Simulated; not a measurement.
# Cl8Se8, PBE: a self-consistent calculation at fixed positions

Program: an electronic-structure code (development build), plane waves with its own PAW datasets. The cell is a slab in vacuum. It was generated, and needn't be a real material.

## Input

Lengths are in Å, energies in eV and positions fractional. Keys for the starting density, mixing and convergence are left out.

```yaml
crystal:
  lattice:
    - [4.722091, 0.0, 0.0]
    - [-0.494889, 6.718621, 0.0]
    - [0.0, 0.0, 21.934636]
  atoms:
    - { symbol: Cl, position: [0.811401, 0.705464, 0.56653] }
    - { symbol: Cl, position: [0.646246, 0.386468, 0.247505] }
    - { symbol: Cl, position: [0.172398, 0.342455, 0.386701] }
    - { symbol: Cl, position: [0.318873, 0.676982, 0.073384] }
    - { symbol: Se, position: [0.032455, 0.486899, 0.572311] }
    - { symbol: Se, position: [0.35934, 0.582656, 0.248539] }
    - { symbol: Se, position: [0.913381, 0.604784, 0.386044] }
    - { symbol: Se, position: [0.523481, 0.432493, 0.074114] }
    - { symbol: Se, position: [0.72802, 0.219573, 0.503684] }
    - { symbol: Se, position: [0.639539, 0.788214, 0.19317] }
    - { symbol: Se, position: [0.240043, 0.832153, 0.445527] }
    - { symbol: Se, position: [0.319194, 0.220456, 0.120574] }
    - { symbol: Cl, position: [0.423863, 0.096613, 0.550851] }
    - { symbol: Cl, position: [0.008658, 0.976192, 0.251618] }
    - { symbol: Cl, position: [0.51739, 0.97684, 0.38428] }
    - { symbol: Cl, position: [0.947182, 0.046871, 0.053888] }
kpoints:
  mp_grid: { grid: [4, 3, 1], shift: [0.5, 0.5, 0.0] }
magnetization:
  spin_polarized: false
scf:
  occupations: { method: fermi_dirac }
  lower_state_search: "off"
hamiltonian:
  pseudopotentials: { kind: paw }
  xc: pbe
basis:
  ecutwfc: 420
```

## Result

- Free energy: -52384.9023 eV per cell, -3274.0564 eV per atom (its zero depends on the PAW datasets)
- Energy extrapolated to zero smearing: -52384.8930 eV per cell
- Valence electrons: 184
- k-points at the start of the run: 6
- Spin: not polarised

Electrons near each atom are the smooth valence density's integral over a sphere (radii in Å: Cl 1.28, Se 1.40). The spheres may overlap, only waves up to 11 Å⁻¹ are summed, and the values aren't ionic charges.

| Atom | Electrons |
|---|---|
| Cl 1 | 6.58 |
| Cl 2 | 6.45 |
| Cl 3 | 6.18 |
| Cl 4 | 6.42 |
| Se 5 | 15.43 |
| Se 6 | 15.42 |
| Se 7 | 14.88 |
| Se 8 | 15.86 |
| Se 9 | 15.34 |
| Se 10 | 14.96 |
| Se 11 | 15.08 |
| Se 12 | 15.39 |
| Cl 13 | 6.52 |
| Cl 14 | 6.11 |
| Cl 15 | 6.28 |
| Cl 16 | 6.12 |

Long-wave Fourier components of the smooth valence density, as the integral over the cell of the density times exp(-iG·r), in electrons:

| h k l | d, Å | Re | Im |
|---|---|---|---|
| 0 0 1 | 21.935 | -36.1 | -80.4 |
| 0 0 2 | 10.967 | 29.4 | -31.2 |
| 0 0 3 | 7.311 | -32.0 | -11.9 |
| 0 1 0 | 6.719 | -25.1 | 5.81 |
| 0 1 1 | 6.424 | 15.0 | -0.63 |
| 0 1 -1 | 6.424 | -12.1 | -18.7 |
| 0 1 2 | 5.729 | -13.9 | -10.6 |
| 0 1 -2 | 5.729 | 22.6 | -30.0 |
| 0 0 4 | 5.484 | -0.81 | -16.7 |
| 0 1 3 | 4.947 | -22.2 | -3.87 |
| 0 1 -3 | 4.947 | -3.98 | 16.4 |
| 1 0 0 | 4.709 | -12.6 | -6.75 |
| 1 0 1 | 4.604 | -39.4 | 13.8 |
| 1 0 -1 | 4.604 | -22.1 | -30.9 |

This state isn't known to be the ground state.
